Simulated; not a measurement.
# IAs4O6K, PBE: a self-consistent calculation at fixed positions

Program: an electronic-structure code (development build), plane waves with its own PAW datasets. The cell is strained, with displaced atoms. It was generated, and needn't be a real material.

## Input

Lengths are in Å, energies in eV and positions fractional. Keys for the starting density, mixing and convergence are left out.

```yaml
crystal:
  lattice:
    - [2.573816, 4.450712, 0.029063]
    - [-2.601231, 4.46654, -0.013696]
    - [0.074297, 0.015416, 8.906175]
  atoms:
    - { symbol: I, position: [0.031314, 0.99215, 0.003062] }
    - { symbol: As, position: [0.327867, 0.314764, 0.224445] }
    - { symbol: As, position: [0.663448, 0.687302, 0.213946] }
    - { symbol: As, position: [0.34386, 0.325525, 0.772667] }
    - { symbol: As, position: [0.65127, 0.648313, 0.76517] }
    - { symbol: O, position: [0.463887, 0.526587, 0.305482] }
    - { symbol: O, position: [0.497417, 0.970712, 0.351628] }
    - { symbol: O, position: [0.028181, 0.478759, 0.32919] }
    - { symbol: O, position: [0.978039, 0.489638, 0.682494] }
    - { symbol: O, position: [0.497258, 0.997344, 0.67843] }
    - { symbol: O, position: [0.488732, 0.493816, 0.647552] }
    - { symbol: K, position: [0.994213, 0.992792, 0.512002] }
kpoints:
  mp_grid: { grid: [4, 4, 2], shift: [0.5, 0.0, 0.0] }
magnetization:
  spin_polarized: false
scf:
  occupations: { method: fermi_dirac }
  lower_state_search: "off"
hamiltonian:
  pseudopotentials: { kind: paw }
  xc: pbe
basis:
  ecutwfc: 420
```

## Result

- Free energy: -31877.8747 eV per cell, -2656.4896 eV per atom (its zero depends on the PAW datasets)
- Energy extrapolated to zero smearing: -31877.8747 eV per cell
- Valence electrons: 122
- k-points at the start of the run: 16
- Spin: not polarised

Electrons near each atom are the smooth valence density's integral over a sphere (radii in Å: I 1.40, As 1.40, O 0.95, K 1.40). The spheres may overlap, only waves up to 11 Å⁻¹ are summed, and the values aren't ionic charges.

| Atom | Electrons |
|---|---|
| I 1 | 15.12 |
| As 2 | 15.73 |
| As 3 | 14.93 |
| As 4 | 15.40 |
| As 5 | 15.96 |
| O 6 | 5.86 |
| O 7 | 5.76 |
| O 8 | 5.89 |
| O 9 | 5.95 |
| O 10 | 5.93 |
| O 11 | 5.84 |
| K 12 | 7.83 |

Long-wave Fourier components of the smooth valence density, as the integral over the cell of the density times exp(-iG·r), in electrons:

| h k l | d, Å | Re | Im |
|---|---|---|---|
| 0 0 1 | 8.905 | -0.14 | 0.54 |
| 0 1 0 | 4.487 | -12.8 | 0.65 |
| 1 0 0 | 4.463 | -16.7 | -4.84 |
| 1 1 0 | 4.458 | -14.9 | -3.81 |
| 0 0 2 | 4.453 | -42.0 | -5.06 |
| 0 1 -1 | 4.028 | 4.97 | 2.17 |
| 1 0 1 | 4.016 | 5.04 | -3.03 |
| 1 1 1 | 3.992 | 8.16 | 1.57 |
| 0 1 1 | 3.987 | 9.21 | -1.92 |
| 1 1 -1 | 3.981 | 6.02 | -5.63 |
| 1 0 -1 | 3.965 | 10.2 | -0.36 |
| 0 1 -2 | 3.181 | 38.8 | 0.54 |
| 1 0 2 | 3.178 | 42.9 | 0.75 |
| 1 1 2 | 3.156 | 38.2 | -0.82 |

This state isn't known to be the ground state.
